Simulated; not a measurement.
# W3Al6, PBE: a self-consistent calculation at fixed positions

Program: an electronic-structure code (development build), plane waves with its own PAW datasets. The cell is strained, with displaced atoms. It was generated, and needn't be a real material.

## Input

Lengths are in Å, energies in eV and positions fractional. Keys for the starting density, mixing and convergence are left out.

```yaml
crystal:
  lattice:
    - [4.707369, -0.003392, 0.004149]
    - [-2.356622, 4.078096, -0.005381]
    - [0.00578, -0.005318, 6.56136]
  atoms:
    - { symbol: W, position: [0.514619, 0.427745, 0.177143] }
    - { symbol: W, position: [0.011614, 0.490808, 0.845188] }
    - { symbol: W, position: [0.469772, 0.92914, 0.487335] }
    - { symbol: Al, position: [0.852638, 0.15247, 0.150378] }
    - { symbol: Al, position: [0.680925, 0.877461, 0.844577] }
    - { symbol: Al, position: [0.81948, 0.68375, 0.488126] }
    - { symbol: Al, position: [0.153234, 0.80731, 0.175925] }
    - { symbol: Al, position: [0.269581, 0.104779, 0.844343] }
    - { symbol: Al, position: [0.132528, 0.340874, 0.532551] }
kpoints:
  mp_grid: { grid: [5, 5, 3], shift: [0.5, 0.0, 0.0] }
magnetization:
  spin_polarized: false
scf:
  occupations: { method: fermi_dirac }
  lower_state_search: "off"
hamiltonian:
  pseudopotentials: { kind: paw }
  xc: pbe
basis:
  ecutwfc: 420
```

## Result

- Free energy: -34375.9708 eV per cell, -3819.5523 eV per atom (its zero depends on the PAW datasets)
- Energy extrapolated to zero smearing: -34375.8764 eV per cell
- Valence electrons: 60
- k-points at the start of the run: 38
- Spin: not polarised

Electrons near each atom are the smooth valence density's integral over a sphere (radii in Å: W 1.40, Al 1.40). The spheres may overlap, only waves up to 11 Å⁻¹ are summed, and the values aren't ionic charges.

| Atom | Electrons |
|---|---|
| W 1 | 12.67 |
| W 2 | 12.86 |
| W 3 | 12.76 |
| Al 4 | 2.88 |
| Al 5 | 2.79 |
| Al 6 | 2.80 |
| Al 7 | 2.98 |
| Al 8 | 2.79 |
| Al 9 | 2.85 |

Long-wave Fourier components of the smooth valence density, as its integral over the cell times exp(-iG·r), in electrons:

| h k l | d, Å | Re | Im |
|---|---|---|---|
| 0 0 1 | 6.561 | 0.50 | -1.64 |
| 1 -1 0 | 4.079 | -9.73 | -0.74 |
| 0 1 0 | 4.076 | -7.78 | -0.26 |
| 1 0 0 | 4.074 | -7.30 | -1.60 |
| 1 -1 1 | 3.468 | 0.77 | -15.1 |
| 0 1 -1 | 3.465 | -11.5 | -5.37 |
| 1 0 1 | 3.462 | 10.1 | 15.7 |
| 1 -1 -1 | 3.461 | 11.0 | 8.09 |
| 0 1 1 | 3.460 | -16.1 | -6.25 |
| 1 0 -1 | 3.460 | 7.50 | -12.7 |
| 0 0 2 | 3.281 | 0.32 | 2.38 |
| 1 -1 2 | 2.559 | -9.67 | -6.92 |
| 0 1 -2 | 2.558 | 12.7 | 4.51 |
| 1 0 2 | 2.556 | -3.23 | 7.80 |

This state isn't known to be the ground state.
